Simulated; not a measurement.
# P2Sr2Ag2, PBE: a self-consistent calculation at fixed positions

Program: an electronic-structure code (development build), plane waves with its own PAW datasets. The cell is strained, with displaced atoms. It was generated, and needn't be a real material.

## Input

Lengths are in Å, energies in eV and positions fractional. Keys for the starting density, mixing and convergence are left out.

```yaml
crystal:
  lattice:
    - [4.517672, -0.026888, 0.102905]
    - [-2.282121, 3.818904, -0.018717]
    - [0.192087, 0.070558, 8.270333]
  atoms:
    - { symbol: P, position: [0.334697, 0.658563, 0.254835] }
    - { symbol: P, position: [0.66281, 0.343316, 0.749734] }
    - { symbol: Sr, position: [0.015858, 0.007619, 0.010205] }
    - { symbol: Sr, position: [0.008542, 0.003484, 0.494047] }
    - { symbol: Ag, position: [0.328218, 0.677481, 0.747218] }
    - { symbol: Ag, position: [0.675385, 0.334761, 0.249229] }
kpoints:
  mp_grid: { grid: [5, 5, 2], shift: [0.5, 0.0, 0.5] }
magnetization:
  spin_polarized: false
scf:
  occupations: { method: fermi_dirac }
  lower_state_search: "off"
hamiltonian:
  pseudopotentials: { kind: paw }
  xc: pbe
basis:
  ecutwfc: 420
```

## Result

- Free energy: -23785.4875 eV per cell, -3964.2479 eV per atom (its zero depends on the PAW datasets)
- Energy extrapolated to zero smearing: -23785.4859 eV per cell
- Valence electrons: 68
- k-points at the start of the run: 25
- Spin: not polarised

Electrons near each atom are the smooth valence density's integral over a sphere (radii in Å: P 1.39, Sr 1.40, Ag 1.40). The spheres may overlap, only waves up to 11 Å⁻¹ are summed, and the values aren't ionic charges.

| Atom | Electrons |
|---|---|
| P 1 | 4.50 |
| P 2 | 4.46 |
| Sr 3 | 8.03 |
| Sr 4 | 8.03 |
| Ag 5 | 18.16 |
| Ag 6 | 18.18 |

Long-wave Fourier components of the smooth valence density, as the integral over the cell of the density times exp(-iG·r), in electrons:

| h k l | d, Å | Re | Im |
|---|---|---|---|
| 0 0 1 | 8.263 | -0.39 | -0.86 |
| 0 0 2 | 4.131 | -23.8 | -0.84 |
| 1 -1 0 | 3.904 | -7.07 | -0.98 |
| 1 0 0 | 3.861 | -4.61 | -0.80 |
| 0 1 0 | 3.805 | -5.12 | 0.15 |
| 1 -1 1 | 3.573 | -18.6 | -1.57 |
| 1 0 1 | 3.565 | 20.7 | -0.79 |
| 1 -1 -1 | 3.488 | 18.8 | 0.69 |
| 0 1 1 | 3.479 | -20.3 | -0.11 |
| 1 0 -1 | 3.435 | -20.3 | 0.94 |
| 0 1 -1 | 3.433 | 20.4 | -0.85 |
| 1 0 2 | 2.892 | 21.6 | -0.81 |
| 1 -1 2 | 2.882 | 24.0 | 0.06 |
| 0 1 2 | 2.824 | 21.8 | -0.78 |

This state isn't known to be the ground state.
